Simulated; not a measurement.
# Pd4K2Au6, LDA: a self-consistent calculation at fixed positions

Program: an electronic-structure code (development build), plane waves with its own PAW datasets. The cell is a known structure type with other elements put in, at an estimated volume. It was generated, and needn't be a real material.

## Input

Lengths are in Å, energies in eV and positions fractional. Keys for the starting density, mixing and convergence are left out.

```yaml
crystal:
  lattice:
    - [3.356738, 5.814039, 0.0]
    - [-3.356738, 5.814039, 0.0]
    - [-3.356738, 1.938009, 6.919093]
  atoms:
    - { symbol: Pd, position: [0.0, 0.5, 0.0] }
    - { symbol: Pd, position: [0.5, 0.0, 0.0] }
    - { symbol: Pd, position: [0.5, 0.5, 0.0] }
    - { symbol: Pd, position: [0.0, 0.0, 0.0] }
    - { symbol: K, position: [0.1686, 0.6628, 0.5058] }
    - { symbol: K, position: [0.8314, 0.3372, 0.4942] }
    - { symbol: Au, position: [0.1224, 0.7552, 0.8497] }
    - { symbol: Au, position: [0.1224, 0.2727, 0.8497] }
    - { symbol: Au, position: [0.6049, 0.2727, 0.8497] }
    - { symbol: Au, position: [0.8776, 0.2448, 0.1503] }
    - { symbol: Au, position: [0.3951, 0.7273, 0.1503] }
    - { symbol: Au, position: [0.8776, 0.7273, 0.1503] }
kpoints:
  mp_grid: { grid: [3, 4, 3], shift: [0.0, 0.5, 0.5] }
magnetization:
  spin_polarized: false
scf:
  occupations: { method: fermi_dirac }
  lower_state_search: "off"
hamiltonian:
  pseudopotentials: { kind: paw }
  xc: lda
basis:
  ecutwfc: 420
```

## Result

- Free energy: -107534.2858 eV per cell, -8961.1905 eV per atom (its zero depends on the PAW datasets)
- Energy extrapolated to zero smearing: -107534.1530 eV per cell
- Valence electrons: 204
- k-points at the start of the run: 18
- Spin: not polarised

Electrons near each atom are the smooth valence density's integral over a sphere (radii in Å: Pd 1.40, K 1.40, Au 1.40). The spheres may overlap, only waves up to 11 Å⁻¹ are summed, and the values aren't ionic charges.

| Atom | Electrons |
|---|---|
| Pd 1 | 18.91 |
| Pd 2 | 18.91 |
| Pd 3 | 18.91 |
| Pd 4 | 19.02 |
| K 5 | 7.94 |
| K 6 | 7.94 |
| Au 7 | 18.77 |
| Au 8 | 18.77 |
| Au 9 | 18.77 |
| Au 10 | 18.77 |
| Au 11 | 18.77 |
| Au 12 | 18.77 |

Long-wave Fourier components of the smooth valence density, as its integral over the cell times exp(-iG·r), in electrons:

| h k l | d, Å | Re | Im |
|---|---|---|---|
| 0 0 1 | 6.919 | 111 | 0.00 |
| 1 0 0 | 5.599 | 28.2 | 0.00 |
| 1 1 0 | 5.599 | 28.2 | 0.00 |
| 0 1 1 | 5.599 | 28.2 | 0.00 |
| 1 0 -1 | 5.072 | -15.3 | 0.00 |
| 1 1 1 | 5.072 | -15.3 | 0.00 |
| 0 1 0 | 5.072 | -15.3 | 0.00 |
| 0 1 2 | 3.872 | 22.6 | 0.00 |
| 1 0 1 | 3.872 | 22.6 | 0.00 |
| 1 1 -1 | 3.872 | 22.6 | 0.00 |
| 0 0 2 | 3.459 | 37.7 | 0.00 |
| 1 0 -2 | 3.379 | -18.1 | 0.00 |
| 1 1 2 | 3.379 | -18.1 | 0.00 |
| 0 1 -1 | 3.379 | -18.1 | 0.00 |

This state isn't known to be the ground state.
